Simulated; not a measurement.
# AsAl, PBE: a self-consistent calculation at fixed positions

Program: an electronic-structure code (development build), plane waves with its own PAW datasets. The cell is a known structure type with other elements put in, then strained and with its atoms displaced. It was generated, and needn't be a real material.

## Input

Lengths are in Å, energies in eV and positions fractional. Keys for the starting density, mixing and convergence are left out.

```yaml
crystal:
  lattice:
    - [0.075688, 2.764908, 2.788362]
    - [2.789901, -0.008145, 2.872194]
    - [2.78417, 2.84301, -0.002414]
  atoms:
    - { symbol: As, position: [0.226103, 0.214041, 0.276395] }
    - { symbol: Al, position: [0.013294, 0.021103, 0.948925] }
kpoints:
  mp_grid: { grid: [6, 6, 6], shift: [0.0, 0.5, 0.0] }
magnetization:
  spin_polarized: false
scf:
  occupations: { method: gaussian, width: 0.01 }
  lower_state_search: "off"
hamiltonian:
  pseudopotentials: { kind: paw }
  xc: pbe
basis:
  ecutwfc: 420
```

## Result

- Free energy: -5394.0992 eV per cell, -2697.0496 eV per atom (its zero depends on the PAW datasets)
- Energy extrapolated to zero smearing: -5394.0992 eV per cell
- Valence electrons: 18
- k-points at the start of the run: 108
- Spin: not polarised

Electrons near each atom are the smooth valence density's integral over a sphere (radii in Å: As 1.40, Al 1.40). The spheres may overlap, only waves up to 11 Å⁻¹ are summed, and the values aren't ionic charges.

| Atom | Electrons |
|---|---|
| As 1 | 14.41 |
| Al 2 | 2.35 |

Long-wave Fourier components of the smooth valence density, as its integral over the cell times exp(-iG·r), in electrons:

| h k l | d, Å | Re | Im |
|---|---|---|---|
| 0 1 0 | 3.264 | 3.06 | -10.5 |
| 0 0 1 | 3.255 | -1.15 | -10.4 |
| 1 1 1 | 3.254 | -1.58 | 10.5 |
| 1 0 0 | 3.137 | 2.13 | -10.4 |
| 1 1 0 | 2.829 | -8.68 | -3.64 |
| 1 0 1 | 2.806 | -9.31 | 0.26 |
| 0 1 1 | 2.748 | -9.17 | -0.52 |
| 0 1 -1 | 2.024 | 6.55 | 2.78 |
| 1 2 1 | 2.001 | 6.40 | 3.01 |
| 1 1 2 | 1.989 | 6.87 | 0.25 |
| 2 1 1 | 1.962 | 6.42 | 2.46 |
| 1 0 -1 | 1.942 | 6.39 | 2.18 |
| 1 -1 0 | 1.938 | 6.82 | -0.52 |
| 1 2 0 | 1.725 | -3.62 | 4.91 |

This state isn't known to be the ground state.
